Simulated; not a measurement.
# Sb2Tm6Fe, PBE: a self-consistent calculation at fixed positions

Program: an electronic-structure code (development build), plane waves with its own PAW datasets. The cell is strained, with displaced atoms. It was generated, and needn't be a real material.

## Input

Lengths are in Å, energies in eV and positions fractional. Keys for the starting density, mixing and convergence are left out.

```yaml
crystal:
  lattice:
    - [7.920624, 0.011553, 0.002816]
    - [-3.950307, 6.97013, 0.023934]
    - [0.001448, 0.015054, 4.230282]
  atoms:
    - { symbol: Sb, position: [0.323956, 0.671245, 0.001911] }
    - { symbol: Sb, position: [0.676943, 0.336022, 0.000904] }
    - { symbol: Tm, position: [0.250513, 0.996799, 0.984339] }
    - { symbol: Tm, position: [0.752174, 0.745457, 0.991209] }
    - { symbol: Tm, position: [0.998295, 0.247734, 0.007789] }
    - { symbol: Tm, position: [0.591282, 0.000639, 0.499758] }
    - { symbol: Tm, position: [0.403796, 0.407064, 0.512149] }
    - { symbol: Tm, position: [0.996365, 0.593785, 0.491902] }
    - { symbol: Fe, position: [0.001585, 0.001544, 0.490193] }
kpoints:
  mp_grid: { grid: [3, 3, 4], shift: [0.5, 0.5, 0.0] }
magnetization:
  spin_polarized: false
scf:
  occupations: { method: fermi_dirac }
  lower_state_search: "off"
hamiltonian:
  pseudopotentials: { kind: paw }
  xc: pbe
basis:
  ecutwfc: 420
```

## Result

- Free energy: -94922.0217 eV per cell, -10546.8913 eV per atom (its zero depends on the PAW datasets)
- Energy extrapolated to zero smearing: -94920.9078 eV per cell
- Valence electrons: 184
- k-points at the start of the run: 19
- Spin: not polarised

Electrons near each atom are the smooth valence density's integral over a sphere (radii in Å: Sb 1.40, Tm 1.40, Fe 1.40). The spheres may overlap, only waves up to 11 Å⁻¹ are summed, and the values aren't ionic charges.

| Atom | Electrons |
|---|---|
| Sb 1 | 13.36 |
| Sb 2 | 13.36 |
| Tm 3 | 20.94 |
| Tm 4 | 20.91 |
| Tm 5 | 20.93 |
| Tm 6 | 20.87 |
| Tm 7 | 20.87 |
| Tm 8 | 20.90 |
| Fe 9 | 15.47 |

Long-wave Fourier components of the smooth valence density, as its integral over the cell times exp(-iG·r), in electrons:

| h k l | d, Å | Re | Im |
|---|---|---|---|
| 0 1 0 | 6.976 | 8.52 | 0.59 |
| 1 0 0 | 6.896 | 10.4 | 0.04 |
| 1 -1 0 | 6.879 | 6.80 | -1.50 |
| 0 0 1 | 4.230 | 9.06 | 1.34 |
| 1 1 0 | 4.015 | -5.99 | -0.93 |
| 1 -2 0 | 4.005 | -9.24 | 1.48 |
| 2 -1 0 | 3.960 | -4.09 | -0.88 |
| 0 1 1 | 3.629 | 5.13 | 1.24 |
| 1 0 1 | 3.613 | 8.67 | -3.08 |
| 1 -1 -1 | 3.608 | 2.24 | -2.95 |
| 0 1 -1 | 3.606 | 6.26 | 0.09 |
| 1 0 -1 | 3.599 | 5.72 | 3.90 |
| 1 -1 1 | 3.599 | 6.47 | 1.66 |
| 0 2 0 | 3.488 | 15.4 | -0.75 |

This state isn't known to be the ground state.
